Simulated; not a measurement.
# Si2Ni2Pr, PBE: a self-consistent calculation at fixed positions

Program: an electronic-structure code (development build), plane waves with its own PAW datasets. The cell is strained, with displaced atoms. It was generated, and needn't be a real material.

## Input

Lengths are in Å, energies in eV and positions fractional. Keys for the starting density, mixing and convergence are left out.

```yaml
crystal:
  lattice:
    - [0.007525, 3.980797, 0.038113]
    - [4.030424, 0.007525, -0.042481]
    - [2.069496, 1.948834, -4.797371]
  atoms:
    - { symbol: Si, position: [0.354198, 0.358942, 0.223585] }
    - { symbol: Si, position: [0.650856, 0.611386, 0.745541] }
    - { symbol: Ni, position: [0.211618, 0.68656, 0.515195], spin: 2.0 }
    - { symbol: Ni, position: [0.777198, 0.259402, 0.489461], spin: 2.0 }
    - { symbol: Pr, position: [0.009824, 0.944119, 0.022634], spin: 5.0 }
kpoints:
  mp_grid: { grid: [5, 5, 4], shift: [0.5, 0.5, 0.0] }
magnetization:
  spin_polarized: true
scf:
  occupations: { method: cold, width: 0.037 }
  lower_state_search: "off"
hamiltonian:
  pseudopotentials: { kind: paw }
  xc: pbe
basis:
  ecutwfc: 420
```

## Result

- Free energy: -19888.8119 eV per cell, -3977.7624 eV per atom (its zero depends on the PAW datasets)
- Valence electrons: 57
- Spin: collinear
- Total spin moment of the cell: about -1.9 μB

Electrons near each atom are the smooth valence density's integral over a sphere (radii in Å: Si 1.40, Ni 1.38, Pr 1.40). The spheres may overlap, only waves up to 11 Å⁻¹ are summed, and the values aren't ionic charges. The spin moments are the program's own, from other spheres that don't overlap.

| Atom | Electrons | Spin moment, μB |
|---|---|---|
| Si 1 | 3.80 | 0.01 |
| Si 2 | 3.89 | 0.01 |
| Ni 3 | 17.97 | 0.04 |
| Ni 4 | 17.96 | 0.04 |
| Pr 5 | 10.54 | -1.81 |

Long-wave Fourier components of the smooth valence density, as its integral over the cell times exp(-iG·r), in electrons:

| h k l | d, Å | Re | Im |
|---|---|---|---|
| 0 0 1 | 4.794 | -22.6 | -0.79 |
| 0 1 1 | 3.743 | 8.86 | 1.70 |
| 1 0 0 | 3.701 | 11.3 | -0.22 |
| 0 1 0 | 3.687 | -2.35 | 1.13 |
| 1 0 1 | 3.651 | 0.38 | -1.79 |
| 1 1 1 | 2.837 | -17.6 | -3.65 |
| 1 -1 0 | 2.826 | -19.8 | 1.31 |
| 0 1 2 | 2.530 | 3.20 | 0.24 |
| 1 0 -1 | 2.515 | -2.04 | -0.12 |
| 0 1 -1 | 2.479 | 11.6 | 3.26 |
| 1 0 2 | 2.469 | 5.27 | -1.27 |
| 1 -1 -1 | 2.465 | 27.9 | -3.95 |
| 1 1 2 | 2.443 | 27.2 | 4.19 |
| 1 1 0 | 2.441 | 25.1 | 5.57 |

This state isn't known to be the ground state. An open f shell has many self-consistent states, and a run often ends in a higher one.
